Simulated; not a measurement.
# PrB2Co3, PBE: a self-consistent calculation at fixed positions

Program: an electronic-structure code (development build), plane waves with its own PAW datasets. The cell is a known structure type with other elements put in, then strained and with its atoms displaced. It was generated, and needn't be a real material.

## Input

Lengths are in Å, energies in eV and positions fractional. Keys for the starting density, mixing and convergence are left out.

```yaml
crystal:
  lattice:
    - [2.654639, 4.60422, 0.004615]
    - [-2.664849, 4.610114, -0.014475]
    - [0.011547, -0.003444, 3.209339]
  atoms:
    - { symbol: Pr, position: [0.011538, 0.984114, 0.989998] }
    - { symbol: B, position: [0.32599, 0.347449, 0.988346] }
    - { symbol: B, position: [0.637983, 0.674544, 0.991348] }
    - { symbol: Co, position: [0.510079, 0.508611, 0.509636] }
    - { symbol: Co, position: [0.480136, 0.009584, 0.473992] }
    - { symbol: Co, position: [0.012852, 0.503249, 0.499804] }
kpoints:
  mp_grid: { grid: [4, 4, 6], shift: [0.5, 0.5, 0.0] }
magnetization:
  spin_polarized: false
scf:
  occupations: { method: fermi_dirac }
  lower_state_search: "off"
hamiltonian:
  pseudopotentials: { kind: paw }
  xc: pbe
basis:
  ecutwfc: 420
```

## Result

- Free energy: -22626.1351 eV per cell, -3771.0225 eV per atom (its zero depends on the PAW datasets)
- Energy extrapolated to zero smearing: -22625.9391 eV per cell
- Valence electrons: 70
- k-points at the start of the run: 48
- Spin: not polarised

Electrons near each atom are the smooth valence density's integral over a sphere (radii in Å: Pr 1.40, B 1.15, Co 1.39). The spheres may overlap, only waves up to 11 Å⁻¹ are summed, and the values aren't ionic charges.

| Atom | Electrons |
|---|---|
| Pr 1 | 10.54 |
| B 2 | 2.73 |
| B 3 | 2.74 |
| Co 4 | 16.95 |
| Co 5 | 16.84 |
| Co 6 | 16.82 |

Long-wave Fourier components of the smooth valence density, as its integral over the cell times exp(-iG·r), in electrons:

| h k l | d, Å | Re | Im |
|---|---|---|---|
| 0 1 0 | 4.611 | -8.31 | 1.26 |
| 1 1 0 | 4.607 | -7.86 | -1.05 |
| 1 0 0 | 4.602 | -8.35 | -3.04 |
| 0 0 1 | 3.209 | -29.8 | -0.76 |
| 1 2 0 | 2.662 | -5.11 | 1.09 |
| 1 -1 0 | 2.660 | -5.05 | -1.93 |
| 2 1 0 | 2.657 | -5.04 | 6.65 |
| 0 1 -1 | 2.643 | 15.4 | 2.77 |
| 1 0 1 | 2.639 | 14.6 | 2.58 |
| 1 1 -1 | 2.636 | 15.2 | -1.85 |
| 1 1 1 | 2.631 | 15.1 | 3.89 |
| 1 0 -1 | 2.626 | 15.0 | -0.18 |
| 0 1 1 | 2.625 | 15.0 | -2.08 |
| 0 2 0 | 2.306 | 34.5 | -2.11 |

This state isn't known to be the ground state.
